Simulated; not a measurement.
# O2Co5CuS, r2SCAN: a self-consistent calculation at fixed positions

Program: an electronic-structure code (development build), plane waves with its own PAW datasets. The cell is a known structure type with other elements put in, at an estimated volume. It was generated, and needn't be a real material.

## Input

Lengths are in Å, energies in eV and positions fractional. Keys for the starting density, mixing and convergence are left out.

```yaml
crystal:
  lattice:
    - [3.91215, 0.0, 0.0]
    - [0.0, 3.91215, 0.0]
    - [0.0, 0.0, 7.043503]
  atoms:
    - { symbol: O, position: [0.0, 0.0, 0.2198] }
    - { symbol: O, position: [0.0, 0.0, 0.7802] }
    - { symbol: Co, position: [0.5, 0.0, 0.2622] }
    - { symbol: Co, position: [0.0, 0.5, 0.2622] }
    - { symbol: Co, position: [0.5, 0.0, 0.7378] }
    - { symbol: Co, position: [0.0, 0.5, 0.7378] }
    - { symbol: Cu, position: [0.0, 0.0, 0.0] }
    - { symbol: Co, position: [0.0, 0.0, 0.5] }
    - { symbol: S, position: [0.5, 0.5, 0.5] }
kpoints:
  mp_grid: { grid: [5, 5, 3], shift: [0.0, 0.0, 0.0] }
magnetization:
  spin_polarized: false
scf:
  occupations: { method: methfessel_paxton, width: 0.0598 }
  lower_state_search: "off"
hamiltonian:
  pseudopotentials: { kind: paw }
  xc: r2scan
basis:
  ecutwfc: 500
```

## Result

- Free energy: -34320.4180 eV per cell, -3813.3798 eV per atom (its zero depends on the PAW datasets)
- Energy extrapolated to zero smearing: -34320.4193 eV per cell
- Valence electrons: 122
- k-points at the start of the run: 12
- Spin: not polarised

Electrons near each atom are the smooth valence density's integral over a sphere (radii in Å: O 0.95, Co 1.39, Cu 1.40, S 1.32). The spheres may overlap, only waves up to 11 Å⁻¹ are summed, and the values aren't ionic charges.

| Atom | Electrons |
|---|---|
| O 1 | 6.07 |
| O 2 | 6.07 |
| Co 3 | 16.84 |
| Co 4 | 16.84 |
| Co 5 | 16.84 |
| Co 6 | 16.84 |
| Cu 7 | 21.32 |
| Co 8 | 17.05 |
| S 9 | 5.33 |

Long-wave Fourier components of the smooth valence density, as its integral over the cell times exp(-iG·r), in electrons:

| h k l | d, Å | Re | Im |
|---|---|---|---|
| 0 0 1 | 7.043 | -5.91 | 0.00 |
| 0 1 0 | 3.912 | 36.1 | 0.00 |
| 1 0 0 | 3.912 | 36.1 | 0.00 |
| 0 0 2 | 3.522 | -29.9 | 0.00 |
| 0 1 1 | 3.420 | 6.74 | 0.00 |
| 0 1 -1 | 3.420 | 6.74 | 0.00 |
| 1 0 1 | 3.420 | 6.74 | 0.00 |
| 1 0 -1 | 3.420 | 6.74 | 0.00 |
| 1 1 0 | 2.766 | -12.0 | 0.00 |
| 1 -1 0 | 2.766 | -12.0 | 0.00 |
| 0 1 2 | 2.617 | 16.1 | 0.00 |
| 0 1 -2 | 2.617 | 16.1 | 0.00 |
| 1 0 2 | 2.617 | 16.1 | 0.00 |
| 1 0 -2 | 2.617 | 16.1 | 0.00 |

This state isn't known to be the ground state.
